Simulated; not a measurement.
# Fe2O4Tl2, LDA: a self-consistent calculation at fixed positions

Program: an electronic-structure code (development build), plane waves with its own PAW datasets. The cell is strained, with displaced atoms. It was generated, and needn't be a real material.

## Input

Lengths are in Å, energies in eV and positions fractional. Keys for the starting density, mixing and convergence are left out.

```yaml
crystal:
  lattice:
    - [5.483524, 0.004131, -0.021779]
    - [-2.738184, 4.806853, 0.048708]
    - [-0.021505, -3.167608, 4.796738]
  atoms:
    - { symbol: Fe, position: [0.367235, 0.707963, 0.09852], spin: 4, spin_axis: [1.0, 0.0, 0.0] }
    - { symbol: Fe, position: [0.657783, 0.266447, 0.862939], spin: 4, spin_axis: [-0.5, 0.86602, 0.0] }
    - { symbol: O, position: [0.495683, 0.994446, 0.523553] }
    - { symbol: O, position: [0.498223, 0.970472, 0.945961] }
    - { symbol: O, position: [0.001575, 0.496641, 0.963194] }
    - { symbol: O, position: [0.53429, 0.523598, 0.031509] }
    - { symbol: Tl, position: [0.136971, 0.257395, 0.37074] }
    - { symbol: Tl, position: [0.881096, 0.786796, 0.656068] }
kpoints:
  mp_grid: { grid: [4, 5, 4], shift: [0.5, 0.0, 0.0] }
magnetization:
  noncollinear: true
  spin_orbit: false
scf:
  occupations: { method: fermi_dirac }
hamiltonian:
  pseudopotentials: { kind: paw }
  xc: lda
basis:
  ecutwfc: 420
```

## Result

- Free energy: -33349.5864 eV per cell, -4168.6983 eV per atom (its zero depends on the PAW datasets)
- Energy extrapolated to zero smearing: -33349.5324 eV per cell
- Valence electrons: 82
- k-points at the start of the run: 40
- Spin: spinor wavefunctions
- Total spin moment of the cell: about (0.3, -0.1, 0.0) μB

Electrons near each atom are the smooth valence density's integral over a sphere (radii in Å: Fe 1.40, O 0.95, Tl 1.40). The spheres may overlap, only waves up to 11 Å⁻¹ are summed, and the values aren't ionic charges. The spin moments are the program's own, under a smooth weight round each atom that overlaps its neighbours', so an atom can show some of a neighbour's spin and they needn't add up to the total.

| Atom | Electrons | Spin moment (x, y, z), μB |
|---|---|---|
| Fe 1 | 17.59 | 2.23, -1.10, 0.00 |
| Fe 2 | 18.79 | -1.87, 0.92, 0.00 |
| O 3 | 5.67 | -0.22, 0.11, 0.00 |
| O 4 | 5.65 | -0.07, 0.03, 0.00 |
| O 5 | 5.96 | -0.06, 0.03, 0.00 |
| O 6 | 5.83 | 0.21, -0.10, 0.00 |
| Tl 7 | 11.12 | -0.01, 0.01, 0.00 |
| Tl 8 | 11.13 | 0.00, 0.00, 0.00 |

Long-wave Fourier components of the smooth valence density, as its integral over the cell times exp(-iG·r), in electrons:

| h k l | d, Å | Re | Im |
|---|---|---|---|
| 0 0 1 | 4.821 | 18.1 | 6.23 |
| 1 -1 0 | 4.542 | -13.5 | 4.85 |
| 0 1 -1 | 4.542 | -18.2 | -0.81 |
| 1 0 0 | 4.529 | -13.8 | 1.39 |
| 0 1 0 | 4.034 | -3.05 | 1.23 |
| 1 0 -1 | 3.978 | 4.34 | 1.04 |
| 1 -1 1 | 3.950 | 0.23 | -3.97 |
| 1 -1 -1 | 2.900 | -33.3 | 8.44 |
| 1 0 1 | 2.882 | -34.2 | 1.60 |
| 0 1 -2 | 2.868 | -34.7 | 3.27 |
| 1 1 -1 | 2.769 | 33.1 | -2.16 |
| 1 -2 1 | 2.765 | 33.2 | -0.28 |
| 2 -1 0 | 2.742 | 33.2 | -3.99 |
| 0 1 1 | 2.496 | -6.54 | 6.86 |

This state isn't known to be the ground state.
